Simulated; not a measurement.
# TiCa15S16, r2SCAN: a self-consistent calculation at fixed positions

Program: an electronic-structure code (development build), plane waves with its own PAW datasets. The cell is a crystal's, with a point defect. It was generated, and needn't be a real material.

## Input

Lengths are in Å, energies in eV and positions fractional. Keys for the starting density, mixing and convergence are left out.

```yaml
crystal:
  lattice:
    - [-5.64813531, 5.64813531, 5.64813531]
    - [5.64813531, -5.64813531, 5.64813531]
    - [5.64813531, 5.64813531, -5.64813531]
  atoms:
    - { symbol: Ti, position: [0.0, 0.0, 0.0], spin: 2.0 }
    - { symbol: Ca, position: [0.0, 0.25, 0.75] }
    - { symbol: Ca, position: [0.0, 0.5, 0.5] }
    - { symbol: Ca, position: [0.0, 0.75, 0.25] }
    - { symbol: Ca, position: [0.25, 0.0, 0.75] }
    - { symbol: Ca, position: [0.25, 0.25, 0.5] }
    - { symbol: Ca, position: [0.25, 0.5, 0.25] }
    - { symbol: Ca, position: [0.25, 0.75, 0.0] }
    - { symbol: Ca, position: [0.5, 0.0, 0.5] }
    - { symbol: Ca, position: [0.5, 0.25, 0.25] }
    - { symbol: Ca, position: [0.5, 0.5, 0.0] }
    - { symbol: Ca, position: [0.5, 0.75, 0.75] }
    - { symbol: Ca, position: [0.75, 0.0, 0.25] }
    - { symbol: Ca, position: [0.75, 0.25, 0.0] }
    - { symbol: Ca, position: [0.75, 0.5, 0.75] }
    - { symbol: Ca, position: [0.75, 0.75, 0.5] }
    - { symbol: S, position: [0.5, 0.5, 0.5] }
    - { symbol: S, position: [0.5, 0.75, 0.25] }
    - { symbol: S, position: [0.5, 0.0, 0.0] }
    - { symbol: S, position: [0.5, 0.25, 0.75] }
    - { symbol: S, position: [0.75, 0.5, 0.25] }
    - { symbol: S, position: [0.75, 0.75, 0.0] }
    - { symbol: S, position: [0.75, 0.0, 0.75] }
    - { symbol: S, position: [0.75, 0.25, 0.5] }
    - { symbol: S, position: [0.0, 0.5, 0.0] }
    - { symbol: S, position: [0.0, 0.75, 0.75] }
    - { symbol: S, position: [0.0, 0.0, 0.5] }
    - { symbol: S, position: [0.0, 0.25, 0.25] }
    - { symbol: S, position: [0.25, 0.5, 0.75] }
    - { symbol: S, position: [0.25, 0.75, 0.5] }
    - { symbol: S, position: [0.25, 0.0, 0.25] }
    - { symbol: S, position: [0.25, 0.25, 0.0] }
kpoints:
  mp_grid: { grid: [3, 3, 3], shift: [0.0, 0.0, 0.0] }
magnetization:
  spin_polarized: true
scf:
  occupations: { method: fermi_dirac, width: 0.0222 }
hamiltonian:
  pseudopotentials: { kind: paw }
  xc: r2scan
basis:
  ecutwfc: 500
```

## Result

- Free energy: -44398.4717 eV per cell, -1387.4522 eV per atom (its zero depends on the PAW datasets)
- Energy extrapolated to zero smearing: -44398.4717 eV per cell
- Valence electrons: 258
- k-points at the start of the run: 14 (the crystal's symmetry wasn't imposed)
- Spin: collinear

Electrons near each atom are the smooth valence density's integral over a sphere (radii in Å: Ti 1.40, Ca 1.40, S 1.32). The spheres may overlap, only waves up to 11 Å⁻¹ are summed, and the values aren't ionic charges. The spin moments are the program's own, from other spheres that don't overlap.

| Atom | Electrons | Spin moment, μB |
|---|---|---|
| Ti 1 | 10.45 | 1.59 |
| Ca 2 | 8.46 | 0.00 |
| Ca 3 | 8.46 | 0.00 |
| Ca 4 | 8.46 | 0.00 |
| Ca 5 | 8.46 | 0.00 |
| Ca 6 | 8.46 | 0.00 |
| Ca 7 | 8.46 | 0.00 |
| Ca 8 | 8.46 | 0.00 |
| Ca 9 | 8.46 | 0.00 |
| Ca 10 | 8.46 | 0.00 |
| Ca 11 | 8.46 | 0.00 |
| Ca 12 | 8.46 | 0.00 |
| Ca 13 | 8.46 | 0.00 |
| Ca 14 | 8.46 | 0.00 |
| Ca 15 | 8.46 | 0.00 |
| Ca 16 | 8.46 | 0.00 |
| S 17 | 5.44 | 0.00 |
| S 18 | 5.45 | 0.00 |
| S 19 | 5.44 | 0.00 |
| S 20 | 5.45 | 0.00 |
| S 21 | 5.45 | 0.00 |
| S 22 | 5.42 | 0.00 |
| S 23 | 5.42 | 0.00 |
| S 24 | 5.45 | 0.00 |
| S 25 | 5.45 | 0.00 |
| S 26 | 5.42 | 0.00 |
| S 27 | 5.44 | 0.00 |
| S 28 | 5.42 | 0.00 |
| S 29 | 5.45 | 0.00 |
| S 30 | 5.45 | 0.00 |
| S 31 | 5.42 | 0.00 |
| S 32 | 5.42 | 0.00 |

Long-wave Fourier components of the smooth valence density, as its integral over the cell times exp(-iG·r), in electrons:

| h k l | d, Å | Re | Im |
|---|---|---|---|
| 1 0 -1 | 7.988 | 2.00 | 0.00 |
| 1 -1 0 | 7.988 | 2.01 | 0.00 |
| 0 0 1 | 7.988 | 2.00 | 0.00 |
| 0 1 0 | 7.988 | 2.01 | 0.00 |
| 0 1 -1 | 7.988 | 2.01 | 0.00 |
| 1 0 0 | 7.988 | 2.00 | 0.00 |
| 1 1 -1 | 5.648 | 1.93 | 0.00 |
| 1 -1 1 | 5.648 | 1.93 | 0.00 |
| 1 -1 -1 | 5.648 | 1.93 | 0.00 |
| 2 0 -1 | 4.612 | 1.93 | 0.00 |
| 2 -1 0 | 4.612 | 1.95 | 0.00 |
| 2 -1 -1 | 4.612 | 1.95 | 0.00 |
| 0 1 1 | 4.612 | 1.95 | 0.00 |
| 0 1 -2 | 4.612 | 1.95 | 0.00 |

This state isn't known to be the ground state.
